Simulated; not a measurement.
# Au3Y3In3, PBE: a self-consistent calculation at fixed positions

Program: an electronic-structure code (development build), plane waves with its own PAW datasets. The cell matches entry 1510198 of the Crystallography Open Database, at 1.041 times its volume per atom.

## Input

Lengths are in Å, energies in eV and positions fractional. Keys for the starting density, mixing and convergence are left out.

```yaml
crystal:
  lattice:
    - [3.896822, 6.749493, 0.0]
    - [-3.896822, 6.749493, 0.0]
    - [0.0, 0.0, 3.959143]
  atoms:
    - { symbol: Au, position: [0.3333, 0.3334, 0.0] }
    - { symbol: Au, position: [0.6667, 0.6666, 0.0] }
    - { symbol: "Y", position: [0.585, 0.415, 0.5] }
    - { symbol: "Y", position: [0.415, 0.0, 0.5] }
    - { symbol: "Y", position: [0.0, 0.585, 0.5] }
    - { symbol: Au, position: [0.0, 0.0, 0.5] }
    - { symbol: In, position: [0.245, 0.755, 0.0] }
    - { symbol: In, position: [0.755, 0.0, 0.0] }
    - { symbol: In, position: [0.0, 0.245, 0.0] }
kpoints:
  mp_grid: { grid: [3, 3, 5], shift: [0.0, 0.0, 0.5] }
magnetization:
  spin_polarized: false
scf:
  occupations: { method: fermi_dirac, width: 0.0424 }
  lower_state_search: "off"
hamiltonian:
  pseudopotentials: { kind: paw }
  xc: pbe
basis:
  ecutwfc: 420
```

## Result

- Free energy: -67794.2138 eV per cell, -7532.6904 eV per atom (its zero depends on the PAW datasets)
- Energy extrapolated to zero smearing: -67794.1987 eV per cell
- Valence electrons: 129
- k-points at the start of the run: 12
- Spin: not polarised

Electrons near each atom are the smooth valence density's integral over a sphere (radii in Å: Au 1.40, Y 1.40, In 1.40). The spheres may overlap, only waves up to 11 Å⁻¹ are summed, and the values aren't ionic charges.

| Atom | Electrons |
|---|---|
| Au 1 | 17.90 |
| Au 2 | 17.90 |
| Y 3 | 8.80 |
| Y 4 | 8.80 |
| Y 5 | 8.80 |
| Au 6 | 18.04 |
| In 7 | 11.56 |
| In 8 | 11.56 |
| In 9 | 11.56 |

Long-wave Fourier components of the smooth valence density, as its integral over the cell times exp(-iG·r), in electrons:

| h k l | d, Å | Re | Im |
|---|---|---|---|
| 0 1 0 | 6.750 | 5.51 | 0.00 |
| 1 1 0 | 6.750 | 5.53 | 0.00 |
| 1 0 0 | 6.750 | 5.53 | 0.00 |
| 0 0 1 | 3.959 | 21.6 | 0.00 |
| 1 2 0 | 3.897 | 25.5 | 5.04 |
| 1 -1 0 | 3.897 | 25.5 | 5.04 |
| 2 1 0 | 3.897 | 25.5 | -5.04 |
| 0 1 1 | 3.415 | -12.8 | 0.00 |
| 0 1 -1 | 3.415 | -12.8 | 0.00 |
| 1 1 1 | 3.415 | -12.8 | 0.00 |
| 1 1 -1 | 3.415 | -12.8 | 0.00 |
| 1 0 1 | 3.415 | -12.8 | 0.00 |
| 1 0 -1 | 3.415 | -12.8 | 0.00 |
| 0 2 0 | 3.375 | 3.22 | 0.00 |

This state isn't known to be the ground state.
